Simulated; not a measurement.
# Rb2Fe4S6, r2SCAN: a self-consistent calculation at fixed positions

Program: an electronic-structure code (development build), plane waves with its own PAW datasets. The cell is a slab in vacuum. It was generated, and needn't be a real material.

## Input

Lengths are in Å, energies in eV and positions fractional. Keys for the starting density, mixing and convergence are left out.

```yaml
crystal:
  lattice:
    - [5.550017, 0.0, 0.0]
    - [-0.001678, 9.396475, 0.0]
    - [0.0, 0.0, 16.70439]
  atoms:
    - { symbol: Rb, position: [0.738868, 0.052548, 0.189231] }
    - { symbol: Rb, position: [0.246146, 0.551772, 0.070444] }
    - { symbol: Fe, position: [0.992874, 0.418278, 0.303329] }
    - { symbol: Fe, position: [0.468685, 0.68488, 0.290249] }
    - { symbol: Fe, position: [0.008039, 0.725144, 0.29767] }
    - { symbol: Fe, position: [0.455549, 0.399366, 0.296404] }
    - { symbol: S, position: [0.741399, 0.572229, 0.21997] }
    - { symbol: S, position: [0.253955, 0.051935, 0.034757] }
    - { symbol: S, position: [0.686424, 0.759144, 0.047909] }
    - { symbol: S, position: [0.263987, 0.822536, 0.217997] }
    - { symbol: S, position: [0.263985, 0.267048, 0.218675] }
    - { symbol: S, position: [0.767947, 0.343268, 0.051665] }
kpoints:
  mp_grid: { grid: [3, 2, 1], shift: [0.0, 0.0, 0.0] }
magnetization:
  spin_polarized: false
scf:
  occupations: { method: fermi_dirac }
  lower_state_search: "off"
hamiltonian:
  pseudopotentials: { kind: paw }
  xc: r2scan
basis:
  ecutwfc: 500
```

## Result

- Free energy: -29920.0624 eV per cell, -2493.3385 eV per atom (its zero depends on the PAW datasets)
- Energy extrapolated to zero smearing: -29919.5427 eV per cell
- Valence electrons: 118
- k-points at the start of the run: 4
- Spin: not polarised

Electrons near each atom are the smooth valence density's integral over a sphere (radii in Å: Rb 1.40, Fe 1.40, S 1.32). The spheres may overlap, only waves up to 11 Å⁻¹ are summed, and the values aren't ionic charges.

| Atom | Electrons |
|---|---|
| Rb 1 | 7.44 |
| Rb 2 | 7.46 |
| Fe 3 | 15.13 |
| Fe 4 | 15.73 |
| Fe 5 | 15.43 |
| Fe 6 | 15.48 |
| S 7 | 5.27 |
| S 8 | 4.75 |
| S 9 | 4.87 |
| S 10 | 5.41 |
| S 11 | 5.27 |
| S 12 | 4.87 |

Long-wave Fourier components of the smooth valence density, as the integral over the cell of the density times exp(-iG·r), in electrons:

| h k l | d, Å | Re | Im |
|---|---|---|---|
| 0 0 1 | 16.704 | 13.3 | -94.1 |
| 0 1 0 | 9.396 | -34.8 | 13.6 |
| 0 0 2 | 8.352 | -52.2 | 7.18 |
| 0 1 1 | 8.190 | 20.5 | 29.3 |
| 0 1 -1 | 8.190 | -4.39 | -33.4 |
| 0 1 2 | 6.243 | 17.6 | -27.2 |
| 0 1 -2 | 6.243 | 27.5 | 7.38 |
| 0 0 3 | 5.568 | 40.8 | 33.7 |
| 1 0 0 | 5.550 | -2.14 | -7.23 |
| 1 0 1 | 5.267 | -9.11 | 2.94 |
| 1 0 -1 | 5.267 | 3.16 | 0.00 |
| 0 1 3 | 4.790 | -35.3 | -4.99 |
| 0 1 -3 | 4.790 | -19.9 | 21.9 |
| 1 -1 0 | 4.779 | -0.22 | 3.76 |

This state isn't known to be the ground state. Spin polarisation was switched off, and a magnetic state may lie much lower.
